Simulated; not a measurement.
# Dy2Cs2Cd2Se6, PBE: a self-consistent calculation at fixed positions

Program: an electronic-structure code (development build), plane waves with its own PAW datasets. The cell is a slab in vacuum. It was generated, and needn't be a real material.

## Input

Lengths are in Å, energies in eV and positions fractional. Keys for the starting density, mixing and convergence are left out.

```yaml
crystal:
  lattice:
    - [12.068537, 0.0, 0.0]
    - [-0.766407, -8.27507, 0.0]
    - [0.0, 0.0, 11.313898]
  atoms:
    - { symbol: Dy, position: [0.953887, 0.069944, 0.144874] }
    - { symbol: Dy, position: [0.37357, 0.095642, 0.317119] }
    - { symbol: Cs, position: [0.647866, 0.637344, 0.332381] }
    - { symbol: Cs, position: [0.146273, 0.573869, 0.317888] }
    - { symbol: Cd, position: [0.670903, 0.160132, 0.209615] }
    - { symbol: Cd, position: [0.224296, 0.942298, 0.058574] }
    - { symbol: Se, position: [0.893055, 0.333198, 0.263992] }
    - { symbol: Se, position: [0.406472, 0.810409, 0.181489] }
    - { symbol: Se, position: [0.045554, 0.77917, 0.041773] }
    - { symbol: Se, position: [0.499031, 0.272152, 0.107802] }
    - { symbol: Se, position: [0.729257, 0.90889, 0.080142] }
    - { symbol: Se, position: [0.163865, 0.166192, 0.224413] }
kpoints:
  mp_grid: { grid: [2, 2, 1], shift: [0.5, 0.5, 0.0] }
magnetization:
  spin_polarized: false
scf:
  occupations: { method: fermi_dirac }
  lower_state_search: "off"
hamiltonian:
  pseudopotentials: { kind: paw }
  xc: pbe
basis:
  ecutwfc: 420
```

## Result

- Free energy: -81876.2753 eV per cell, -6823.0229 eV per atom (its zero depends on the PAW datasets)
- Energy extrapolated to zero smearing: -81875.3971 eV per cell
- Valence electrons: 194
- k-points at the start of the run: 2
- Spin: not polarised

Electrons near each atom are the smooth valence density's integral over a sphere (radii in Å: Dy 1.40, Cs 1.40, Cd 1.40, Se 1.40). The spheres may overlap, only waves up to 11 Å⁻¹ are summed, and the values aren't ionic charges.

| Atom | Electrons |
|---|---|
| Dy 1 | 17.82 |
| Dy 2 | 17.82 |
| Cs 3 | 6.67 |
| Cs 4 | 6.68 |
| Cd 5 | 18.64 |
| Cd 6 | 18.67 |
| Se 7 | 14.91 |
| Se 8 | 14.84 |
| Se 9 | 14.94 |
| Se 10 | 14.81 |
| Se 11 | 14.84 |
| Se 12 | 15.04 |

Long-wave Fourier components of the smooth valence density, as the integral over the cell of the density times exp(-iG·r), in electrons:

| h k l | d, Å | Re | Im |
|---|---|---|---|
| 1 0 0 | 12.017 | 3.62 | -11.4 |
| 0 0 1 | 11.314 | 68.6 | -139 |
| 0 1 0 | 8.275 | 66.8 | -22.3 |
| 1 0 1 | 8.238 | 8.21 | 1.31 |
| 1 0 -1 | 8.238 | 15.9 | -6.32 |
| 1 -1 0 | 7.130 | -15.5 | -21.6 |
| 0 1 1 | 6.679 | 8.08 | -29.8 |
| 0 1 -1 | 6.679 | 77.6 | 54.8 |
| 1 1 0 | 6.540 | 12.6 | -8.78 |
| 1 -1 1 | 6.032 | 2.09 | 3.10 |
| 1 -1 -1 | 6.032 | 7.38 | -30.7 |
| 2 0 0 | 6.009 | -1.33 | -3.13 |
| 1 1 1 | 5.662 | 10.6 | 13.0 |
| 1 1 -1 | 5.662 | 45.2 | 20.3 |

This state isn't known to be the ground state. Spin polarisation was switched off, and a magnetic state may lie much lower.
